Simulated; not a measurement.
# Cu, r2SCAN: a self-consistent calculation at fixed positions

Program: an electronic-structure code (development build), plane waves with its own PAW datasets. The system is an isolated atom, molecule or cluster in a periodic box.

## Input

Lengths are in Å, energies in eV and positions fractional. Keys for the starting density, mixing and convergence are left out.

```yaml
crystal:
  lattice:
    - [7.30791, 0.0, 0.0]
    - [0.0, 7.822462, 0.0]
    - [0.0, 0.0, 7.555533]
  atoms:
    - { symbol: Cu, position: [0.5, 0.5, 0.5], spin: 0.43 }
kpoints:
  mp_grid: { grid: [1, 1, 1], shift: [0.0, 0.0, 0.0] }
magnetization:
  spin_polarized: true
scf:
  occupations: { method: fermi_dirac }
hamiltonian:
  pseudopotentials: { kind: paw }
  xc: r2scan
basis:
  ecutwfc: 500
```

## Result

- Free energy: -6627.3835 eV per cell, -6627.3835 eV per atom (its zero depends on the PAW datasets)
- Valence electrons: 19
- Spin: collinear
- Total spin moment of the cell: about 1.0 μB

Electrons near each atom are the smooth valence density's integral over a sphere (radii in Å: Cu 1.40). The spheres may overlap, only waves up to 11 Å⁻¹ are summed, and the values aren't ionic charges. The spin moments are the program's own, from other spheres that don't overlap.

| Atom | Electrons | Spin moment, μB |
|---|---|---|
| Cu 1 | 17.91 | 0.97 |

Long-wave Fourier components of the smooth valence density, as its integral over the cell times exp(-iG·r), in electrons:

| h k l | d, Å | Re | Im |
|---|---|---|---|
| 0 1 0 | 7.822 | -18.1 | 0.00 |
| 0 0 1 | 7.556 | -18.1 | 0.00 |
| 1 0 0 | 7.308 | -18.0 | 0.00 |
| 0 1 1 | 5.434 | 17.3 | 0.00 |
| 0 1 -1 | 5.434 | 17.3 | 0.00 |
| 1 1 0 | 5.340 | 17.3 | 0.00 |
| 1 -1 0 | 5.340 | 17.3 | 0.00 |
| 1 0 1 | 5.253 | 17.2 | 0.00 |
| 1 0 -1 | 5.253 | 17.2 | 0.00 |
| 1 1 1 | 4.361 | -16.6 | 0.00 |
| 1 1 -1 | 4.361 | -16.6 | 0.00 |
| 1 -1 1 | 4.361 | -16.6 | 0.00 |
| 1 -1 -1 | 4.361 | -16.6 | 0.00 |
| 0 2 0 | 3.911 | 16.1 | 0.00 |

This state isn't known to be the ground state.
